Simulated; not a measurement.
# Br2O2Sc4Rh6B2, PBE: a self-consistent calculation at fixed positions

Program: an electronic-structure code (development build), plane waves with its own PAW datasets. The cell is a stack of two films. It was generated, and needn't be a real material.

## Input

Lengths are in Å, energies in eV and positions fractional. Keys for the starting density, mixing and convergence are left out.

```yaml
crystal:
  lattice:
    - [3.81109, -0.026724, 0.101677]
    - [-0.028139, 4.095774, -0.058538]
    - [0.454406, -0.24846, 16.443395]
  atoms:
    - { symbol: Br, position: [0.021215, 0.438165, 0.078055] }
    - { symbol: Br, position: [0.561409, 0.899752, 0.393767] }
    - { symbol: O, position: [0.577158, 0.928785, 0.218309] }
    - { symbol: O, position: [0.063489, 0.472202, 0.252089] }
    - { symbol: Sc, position: [0.549761, 0.430524, 0.183113] }
    - { symbol: Sc, position: [0.021965, 0.932486, 0.288059] }
    - { symbol: Sc, position: [0.659162, 0.531395, 0.539306] }
    - { symbol: Sc, position: [0.64694, 0.512331, 0.800567] }
    - { symbol: Rh, position: [0.157225, 0.520007, 0.661491] }
    - { symbol: Rh, position: [0.147112, 0.476105, 0.926297] }
    - { symbol: Rh, position: [0.147761, 0.0239, 0.534112] }
    - { symbol: Rh, position: [0.148897, 0.03812, 0.79196] }
    - { symbol: Rh, position: [0.620822, 0.013332, 0.669061] }
    - { symbol: Rh, position: [0.688079, 0.056907, 0.922287] }
    - { symbol: B, position: [0.115339, 0.046494, 0.667481] }
    - { symbol: B, position: [0.15182, 0.032624, 0.932494] }
kpoints:
  mp_grid: { grid: [5, 5, 2], shift: [0.0, 0.5, 0.0] }
magnetization:
  spin_polarized: false
scf:
  occupations: { method: fermi_dirac }
  lower_state_search: "off"
hamiltonian:
  pseudopotentials: { kind: paw }
  xc: pbe
basis:
  ecutwfc: 420
```

## Result

- Free energy: -53984.8063 eV per cell, -3374.0504 eV per atom (its zero depends on the PAW datasets)
- Energy extrapolated to zero smearing: -53984.6746 eV per cell
- Valence electrons: 178
- k-points at the start of the run: 26
- Spin: not polarised

Electrons near each atom are the smooth valence density's integral over a sphere (radii in Å: Br 1.40, O 0.95, Sc 1.40, Rh 1.40, B 1.15). The spheres may overlap, only waves up to 11 Å⁻¹ are summed, and the values aren't ionic charges.

| Atom | Electrons |
|---|---|
| Br 1 | 6.27 |
| Br 2 | 6.25 |
| O 3 | 5.71 |
| O 4 | 5.72 |
| Sc 5 | 9.83 |
| Sc 6 | 9.95 |
| Sc 7 | 9.60 |
| Sc 8 | 9.67 |
| Rh 9 | 16.62 |
| Rh 10 | 16.75 |
| Rh 11 | 16.31 |
| Rh 12 | 16.51 |
| Rh 13 | 16.85 |
| Rh 14 | 16.87 |
| B 15 | 3.92 |
| B 16 | 3.93 |

Long-wave Fourier components of the smooth valence density, as its integral over the cell times exp(-iG·r), in electrons:

| h k l | d, Å | Re | Im |
|---|---|---|---|
| 0 0 1 | 16.420 | -1.45 | 41.1 |
| 0 0 2 | 8.210 | -16.7 | -3.72 |
| 0 0 3 | 5.473 | -2.44 | 40.9 |
| 0 0 4 | 4.105 | 5.02 | 17.8 |
| 0 1 0 | 4.094 | 12.4 | -7.71 |
| 0 1 -1 | 4.000 | -21.3 | -19.5 |
| 0 1 1 | 3.946 | -5.33 | -3.08 |
| 1 0 0 | 3.807 | 10.4 | -8.20 |
| 1 0 1 | 3.753 | 10.3 | 8.54 |
| 0 1 -2 | 3.707 | -3.51 | -16.5 |
| 1 0 -1 | 3.665 | -7.36 | 1.43 |
| 0 1 2 | 3.622 | -2.90 | 8.14 |
| 1 0 2 | 3.527 | 1.11 | 6.42 |
| 1 0 -2 | 3.384 | 4.63 | -7.00 |

This state isn't known to be the ground state.
